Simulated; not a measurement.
# Bi2Ba4Sb4, PBE: a self-consistent calculation at fixed positions

Program: an electronic-structure code (development build), plane waves with its own PAW datasets. The cell is disordered. It was generated, and needn't be a real material.

## Input

Lengths are in Å, energies in eV and positions fractional. Keys for the starting density, mixing and convergence are left out.

```yaml
crystal:
  lattice:
    - [7.618889, -0.883656, -1.171504]
    - [0.447547, 7.974339, 1.606471]
    - [-0.635404, 0.199419, 6.795122]
  atoms:
    - { symbol: Bi, position: [0.214819, 0.351643, 0.870817] }
    - { symbol: Bi, position: [0.00612, 0.707941, 0.394878] }
    - { symbol: Ba, position: [0.29449, 0.721837, 0.057755] }
    - { symbol: Ba, position: [0.386081, 0.070788, 0.387659] }
    - { symbol: Ba, position: [0.700115, 0.421111, 0.155811] }
    - { symbol: Ba, position: [0.953072, 0.063866, 0.592689] }
    - { symbol: Sb, position: [0.95353, 0.11956, 0.079627] }
    - { symbol: Sb, position: [0.497766, 0.109976, 0.897834] }
    - { symbol: Sb, position: [0.730424, 0.831038, 0.939237] }
    - { symbol: Sb, position: [0.471545, 0.648313, 0.643366] }
kpoints:
  mp_grid: { grid: [3, 3, 3], shift: [0.5, 0.0, 0.0] }
magnetization:
  spin_polarized: false
scf:
  occupations: { method: fermi_dirac }
  lower_state_search: "off"
hamiltonian:
  pseudopotentials: { kind: paw }
  xc: pbe
basis:
  ecutwfc: 420
```

## Result

- Free energy: -74533.5972 eV per cell, -7453.3597 eV per atom (its zero depends on the PAW datasets)
- Energy extrapolated to zero smearing: -74533.5035 eV per cell
- Valence electrons: 130
- k-points at the start of the run: 14
- Spin: not polarised

Electrons near each atom are the smooth valence density's integral over a sphere (radii in Å: Bi 1.40, Ba 1.40, Sb 1.40). The spheres may overlap, only waves up to 11 Å⁻¹ are summed, and the values aren't ionic charges.

| Atom | Electrons |
|---|---|
| Bi 1 | 12.86 |
| Bi 2 | 12.80 |
| Ba 3 | 7.37 |
| Ba 4 | 7.38 |
| Ba 5 | 7.39 |
| Ba 6 | 7.39 |
| Sb 7 | 13.13 |
| Sb 8 | 13.13 |
| Sb 9 | 13.11 |
| Sb 10 | 13.01 |

Long-wave Fourier components of the smooth valence density, as its integral over the cell times exp(-iG·r), in electrons:

| h k l | d, Å | Re | Im |
|---|---|---|---|
| 0 1 0 | 7.943 | 13.9 | 4.59 |
| 1 0 0 | 7.518 | -2.43 | -1.85 |
| 0 0 1 | 6.479 | 24.1 | 8.65 |
| 0 1 1 | 5.617 | 11.5 | -17.9 |
| 1 0 -1 | 5.592 | -12.0 | 27.4 |
| 1 -1 0 | 5.559 | 12.0 | 13.4 |
| 1 1 0 | 5.366 | -2.97 | 7.09 |
| 1 -1 -1 | 5.086 | 28.5 | 3.38 |
| 0 1 -1 | 4.581 | 7.58 | -15.6 |
| 1 0 1 | 4.426 | 0.92 | -11.8 |
| 1 1 -1 | 4.189 | -7.95 | 15.5 |
| 1 1 1 | 4.079 | -13.5 | -7.90 |
| 0 2 0 | 3.971 | -13.0 | -23.3 |
| 2 0 0 | 3.759 | 16.6 | 9.52 |

This state isn't known to be the ground state.
